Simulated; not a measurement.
# Gd4C4B3, PBE: a self-consistent calculation at fixed positions

Program: an electronic-structure code (development build), plane waves with its own PAW datasets. The cell is strained, with displaced atoms. It was generated, and needn't be a real material.

## Input

Lengths are in Å, energies in eV and positions fractional. Keys for the starting density, mixing and convergence are left out.

```yaml
crystal:
  lattice:
    - [3.67431, -0.001917, -0.01696]
    - [-0.017484, 3.70995, 0.000288]
    - [-1.465671, -0.701641, 11.830698]
  atoms:
    - { symbol: Gd, position: [0.213687, 0.98249, 0.357882] }
    - { symbol: Gd, position: [0.789986, 0.004992, 0.650178] }
    - { symbol: Gd, position: [0.622886, 0.453983, 0.133944] }
    - { symbol: Gd, position: [0.372608, 0.578333, 0.86021] }
    - { symbol: C, position: [0.113851, 0.959942, 0.122885] }
    - { symbol: C, position: [0.886995, 0.070226, 0.880684] }
    - { symbol: C, position: [0.68926, 0.464581, 0.329064] }
    - { symbol: C, position: [0.294464, 0.536036, 0.663161] }
    - { symbol: B, position: [0.017715, 0.996611, 0.999074] }
    - { symbol: B, position: [0.729804, 0.479992, 0.449928] }
    - { symbol: B, position: [0.262521, 0.517309, 0.537638] }
kpoints:
  mp_grid: { grid: [5, 5, 2], shift: [0.5, 0.0, 0.5] }
magnetization:
  spin_polarized: false
scf:
  occupations: { method: fermi_dirac }
  lower_state_search: "off"
hamiltonian:
  pseudopotentials: { kind: paw }
  xc: pbe
basis:
  ecutwfc: 420
```

## Result

- Free energy: -38775.8135 eV per cell, -3525.0740 eV per atom (its zero depends on the PAW datasets)
- Energy extrapolated to zero smearing: -38774.2795 eV per cell
- Valence electrons: 97
- k-points at the start of the run: 25
- Spin: not polarised

Electrons near each atom are the smooth valence density's integral over a sphere (radii in Å: Gd 1.40, C 1.06, B 1.15). The spheres may overlap, only waves up to 11 Å⁻¹ are summed, and the values aren't ionic charges.

| Atom | Electrons |
|---|---|
| Gd 1 | 15.86 |
| Gd 2 | 15.86 |
| Gd 3 | 15.94 |
| Gd 4 | 15.95 |
| C 5 | 3.85 |
| C 6 | 3.87 |
| C 7 | 4.01 |
| C 8 | 3.95 |
| B 9 | 3.59 |
| B 10 | 3.23 |
| B 11 | 3.10 |

Long-wave Fourier components of the smooth valence density, as its integral over the cell times exp(-iG·r), in electrons:

| h k l | d, Å | Re | Im |
|---|---|---|---|
| 0 0 1 | 11.824 | 0.67 | 0.58 |
| 0 0 2 | 5.912 | -9.29 | 0.42 |
| 0 0 3 | 3.941 | 3.28 | -2.69 |
| 0 1 0 | 3.703 | -0.12 | 2.77 |
| 1 0 0 | 3.644 | -7.53 | -0.62 |
| 1 0 -1 | 3.615 | -5.86 | 0.05 |
| 0 1 -1 | 3.595 | -11.8 | -0.54 |
| 0 1 1 | 3.476 | -22.5 | 1.25 |
| 1 0 1 | 3.364 | -10.6 | 1.15 |
| 1 0 -2 | 3.296 | -24.3 | -0.76 |
| 0 1 -2 | 3.226 | 5.94 | -1.73 |
| 0 1 2 | 3.058 | -7.52 | 0.19 |
| 0 0 4 | 2.956 | -42.2 | 0.60 |
| 1 0 2 | 2.939 | 28.4 | -0.80 |

This state isn't known to be the ground state.
